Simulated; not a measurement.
# Pt3Br, revPBE: a self-consistent calculation at fixed positions

Program: an electronic-structure code (development build), plane waves with its own PAW datasets. The cell is a known structure type with other elements put in, then strained and with its atoms displaced. It was generated, and needn't be a real material.

## Input

Lengths are in Å, energies in eV and positions fractional. Keys for the starting density, mixing and convergence are left out.

```yaml
crystal:
  lattice:
    - [4.112404, -0.00572, 0.005118]
    - [-0.00572, 4.111322, 0.002775]
    - [0.005118, 0.002775, 4.126265]
  atoms:
    - { symbol: Pt, position: [0.022422, 0.460093, 0.511634] }
    - { symbol: Pt, position: [0.511059, 0.958521, 0.511453] }
    - { symbol: Pt, position: [0.485717, 0.469325, 0.020552] }
    - { symbol: Br, position: [0.92964, 0.004148, 0.036161] }
kpoints:
  mp_grid: { grid: [5, 5, 4], shift: [0.0, 0.0, 0.5] }
magnetization:
  spin_polarized: false
scf:
  occupations: { method: gaussian, width: 0.1496 }
  lower_state_search: "off"
hamiltonian:
  pseudopotentials: { kind: paw }
  xc: revpbe
basis:
  ecutwfc: 420
```

## Result

- Free energy: -40382.9416 eV per cell, -10095.7354 eV per atom (its zero depends on the PAW datasets)
- Energy extrapolated to zero smearing: -40382.8944 eV per cell
- Valence electrons: 61
- k-points at the start of the run: 50
- Spin: not polarised

Electrons near each atom are the smooth valence density's integral over a sphere (radii in Å: Pt 1.40, Br 1.40). The spheres may overlap, only waves up to 11 Å⁻¹ are summed, and the values aren't ionic charges.

| Atom | Electrons |
|---|---|
| Pt 1 | 16.83 |
| Pt 2 | 16.85 |
| Pt 3 | 16.84 |
| Br 4 | 6.12 |

Long-wave Fourier components of the smooth valence density, as its integral over the cell times exp(-iG·r), in electrons:

| h k l | d, Å | Re | Im |
|---|---|---|---|
| 0 0 1 | 4.126 | -9.56 | -0.72 |
| 1 0 0 | 4.112 | -9.83 | -0.42 |
| 0 1 0 | 4.111 | -9.18 | -2.56 |
| 1 0 1 | 2.916 | -7.88 | 1.72 |
| 0 1 1 | 2.914 | -7.98 | -1.43 |
| 1 -1 0 | 2.912 | -6.88 | 7.51 |
| 0 1 -1 | 2.910 | -7.43 | -2.90 |
| 1 0 -1 | 2.909 | -8.19 | 0.04 |
| 1 1 0 | 2.904 | -8.33 | 0.82 |
| 1 -1 1 | 2.380 | 24.7 | -8.56 |
| 1 -1 -1 | 2.378 | 25.5 | -3.56 |
| 1 1 1 | 2.378 | 26.3 | 2.86 |
| 1 1 -1 | 2.372 | 25.0 | 7.89 |
| 0 0 2 | 2.063 | 20.7 | -4.06 |

This state isn't known to be the ground state.
